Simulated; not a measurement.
# La2Pd2Ge2O6, PBE: a self-consistent calculation at fixed positions

Program: an electronic-structure code (development build), plane waves with its own PAW datasets. The cell is a known structure type with other elements put in, then strained and with its atoms displaced. It was generated, and needn't be a real material.

## Input

Lengths are in Å, energies in eV and positions fractional. Keys for the starting density, mixing and convergence are left out.

```yaml
crystal:
  lattice:
    - [-0.079177, 3.618896, 0.027216]
    - [6.31747, -1.942833, -0.205027]
    - [2.081618, -0.088843, -7.102358]
  atoms:
    - { symbol: La, position: [0.665772, 0.310131, 0.933832] }
    - { symbol: La, position: [0.339853, 0.671353, 0.094824] }
    - { symbol: Pd, position: [0.977917, 0.990417, 0.271214] }
    - { symbol: Pd, position: [0.950557, 0.988229, 0.780316] }
    - { symbol: Ge, position: [0.36811, 0.726649, 0.563947] }
    - { symbol: Ge, position: [0.640002, 0.26261, 0.447012] }
    - { symbol: O, position: [0.83329, 0.672142, 0.856029] }
    - { symbol: O, position: [0.16562, 0.321467, 0.113579] }
    - { symbol: O, position: [0.514703, 0.984356, 0.80104] }
    - { symbol: O, position: [0.500372, 0.013407, 0.184924] }
    - { symbol: O, position: [0.172355, 0.288882, 0.711865] }
    - { symbol: O, position: [0.812268, 0.707486, 0.278787] }
kpoints:
  mp_grid: { grid: [5, 3, 3], shift: [0.5, 0.0, 0.5] }
magnetization:
  spin_polarized: false
scf:
  occupations: { method: fermi_dirac }
  lower_state_search: "off"
hamiltonian:
  pseudopotentials: { kind: paw }
  xc: pbe
basis:
  ecutwfc: 420
```

## Result

- Free energy: -38434.7368 eV per cell, -3202.8947 eV per atom (its zero depends on the PAW datasets)
- Energy extrapolated to zero smearing: -38434.6728 eV per cell
- Valence electrons: 122
- k-points at the start of the run: 23
- Spin: not polarised

Electrons near each atom are the smooth valence density's integral over a sphere (radii in Å: La 1.40, Pd 1.40, Ge 1.40, O 0.95). The spheres may overlap, only waves up to 11 Å⁻¹ are summed, and the values aren't ionic charges.

| Atom | Electrons |
|---|---|
| La 1 | 8.71 |
| La 2 | 8.61 |
| Pd 3 | 18.41 |
| Pd 4 | 19.29 |
| Ge 5 | 12.42 |
| Ge 6 | 12.43 |
| O 7 | 5.78 |
| O 8 | 5.83 |
| O 9 | 6.13 |
| O 10 | 5.87 |
| O 11 | 5.74 |
| O 12 | 5.85 |

Long-wave Fourier components of the smooth valence density, as its integral over the cell times exp(-iG·r), in electrons:

| h k l | d, Å | Re | Im |
|---|---|---|---|
| 0 0 1 | 7.035 | 2.10 | 0.15 |
| 0 1 0 | 5.968 | 25.2 | 1.53 |
| 0 1 1 | 5.462 | -0.87 | -0.75 |
| 0 1 -1 | 3.983 | 0.08 | -0.76 |
| 0 1 2 | 3.549 | -24.6 | 2.82 |
| 0 0 2 | 3.518 | -19.8 | 4.95 |
| 1 -1 0 | 3.497 | 8.81 | 5.95 |
| 1 0 0 | 3.425 | 5.34 | 6.73 |
| 1 -1 -1 | 3.269 | 12.1 | 0.75 |
| 1 0 1 | 3.178 | 9.28 | 0.05 |
| 0 2 1 | 3.116 | 11.8 | 0.60 |
| 1 -1 1 | 3.010 | 2.58 | -0.25 |
| 1 0 -1 | 2.990 | 5.72 | 0.30 |
| 0 2 0 | 2.984 | -5.08 | 1.03 |

This state isn't known to be the ground state.
